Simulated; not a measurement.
# SnAg2, PBE: a self-consistent calculation at fixed positions

Program: an electronic-structure code (development build), plane waves with its own PAW datasets. The cell is a known structure type with other elements put in, then strained and with its atoms displaced. It was generated, and needn't be a real material.

## Input

Lengths are in Å, energies in eV and positions fractional. Keys for the starting density, mixing and convergence are left out.

```yaml
crystal:
  lattice:
    - [-0.002967, 3.116008, 3.117646]
    - [3.106606, 0.001698, 3.11298]
    - [3.101375, 3.106111, 0.00693]
  atoms:
    - { symbol: Sn, position: [0.953562, 0.985004, 0.002007] }
    - { symbol: Ag, position: [0.584398, 0.50344, 0.485307] }
    - { symbol: Ag, position: [0.242791, 0.304231, 0.251416] }
kpoints:
  mp_grid: { grid: [5, 5, 5], shift: [0.5, 0.0, 0.5] }
magnetization:
  spin_polarized: false
scf:
  occupations: { method: gaussian, width: 0.1113 }
  lower_state_search: "off"
hamiltonian:
  pseudopotentials: { kind: paw }
  xc: pbe
basis:
  ecutwfc: 420
```

## Result

- Free energy: -21203.7405 eV per cell, -7067.9135 eV per atom (its zero depends on the PAW datasets)
- Energy extrapolated to zero smearing: -21203.7384 eV per cell
- Valence electrons: 52
- k-points at the start of the run: 63
- Spin: not polarised

Electrons near each atom are the smooth valence density's integral over a sphere (radii in Å: Sn 1.40, Ag 1.40). The spheres may overlap, only waves up to 11 Å⁻¹ are summed, and the values aren't ionic charges.

| Atom | Electrons |
|---|---|
| Sn 1 | 12.43 |
| Ag 2 | 18.30 |
| Ag 3 | 18.51 |

Long-wave Fourier components of the smooth valence density, as its integral over the cell times exp(-iG·r), in electrons:

| h k l | d, Å | Re | Im |
|---|---|---|---|
| 1 0 0 | 3.597 | -2.60 | -4.24 |
| 1 1 1 | 3.592 | 0.28 | 23.1 |
| 0 1 0 | 3.590 | -9.57 | -12.1 |
| 0 0 1 | 3.582 | -4.85 | -15.5 |
| 1 1 0 | 3.112 | 6.39 | 0.12 |
| 1 0 1 | 3.110 | 6.82 | -3.68 |
| 0 1 1 | 3.106 | 9.09 | 6.04 |
| 2 1 1 | 2.204 | 18.9 | -6.65 |
| 1 -1 0 | 2.200 | 22.6 | 0.09 |
| 1 2 1 | 2.199 | 21.1 | -7.35 |
| 1 0 -1 | 2.197 | 22.6 | -3.23 |
| 0 1 -1 | 2.196 | 24.0 | -3.51 |
| 1 1 2 | 2.195 | 23.2 | -4.17 |
| 2 0 1 | 1.879 | -0.93 | 16.4 |

This state isn't known to be the ground state.
